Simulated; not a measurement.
# O2, PBE: a self-consistent calculation at fixed positions

Program: an electronic-structure code (development build), plane waves with its own PAW datasets. The system is an isolated atom, molecule or cluster in a periodic box.

## Input

Lengths are in Å, energies in eV and positions fractional. Keys for the starting density, mixing and convergence are left out.

```yaml
crystal:
  lattice:
    - [8.937137, 0.0, 0.0]
    - [0.0, 8.937137, 0.0]
    - [0.0, 0.0, 8.937137]
  atoms:
    - { symbol: O, position: [0.5, 0.5, 0.427206072], spin: 2.0 }
    - { symbol: O, position: [0.5, 0.5, 0.572793928] }
kpoints:
  mp_grid: { grid: [1, 1, 1], shift: [0.0, 0.0, 0.0] }
magnetization:
  spin_polarized: true
scf:
  occupations: { method: gaussian, width: 0.176 }
hamiltonian:
  pseudopotentials: { kind: paw }
  xc: pbe
basis:
  ecutwfc: 420
```

## Result

- Free energy: -1129.7369 eV per cell, -564.8684 eV per atom (its zero depends on the PAW datasets)
- Energy extrapolated to zero smearing: -1129.7369 eV per cell
- Valence electrons: 12
- k-points at the start of the run: 1
- Spin: collinear
- Total spin moment of the cell: about 2.0 μB

Electrons near each atom are the smooth valence density's integral over a sphere (radii in Å: O 0.95). The spheres may overlap, only waves up to 11 Å⁻¹ are summed, and the values aren't ionic charges. The spin moments are the program's own, from other spheres that don't overlap.

| Atom | Electrons | Spin moment, μB |
|---|---|---|
| O 1 | 5.62 | 0.61 |
| O 2 | 5.62 | 0.61 |

Long-wave Fourier components of the smooth valence density, as its integral over the cell times exp(-iG·r), in electrons:

| h k l | d, Å | Re | Im |
|---|---|---|---|
| 0 0 1 | 8.937 | -10.3 | 0.00 |
| 0 1 0 | 8.937 | -11.5 | 0.00 |
| 1 0 0 | 8.937 | -11.5 | 0.00 |
| 0 1 1 | 6.319 | 9.87 | 0.00 |
| 0 1 -1 | 6.319 | 9.87 | 0.00 |
| 1 0 1 | 6.319 | 9.87 | 0.00 |
| 1 0 -1 | 6.319 | 9.87 | 0.00 |
| 1 1 0 | 6.319 | 11.0 | 0.00 |
| 1 -1 0 | 6.319 | 11.0 | 0.00 |
| 1 1 1 | 5.160 | -9.47 | 0.00 |
| 1 1 -1 | 5.160 | -9.47 | 0.00 |
| 1 -1 1 | 5.160 | -9.47 | 0.00 |
| 1 -1 -1 | 5.160 | -9.47 | 0.00 |
| 0 0 2 | 4.469 | 6.13 | 0.00 |

This state isn't known to be the ground state.
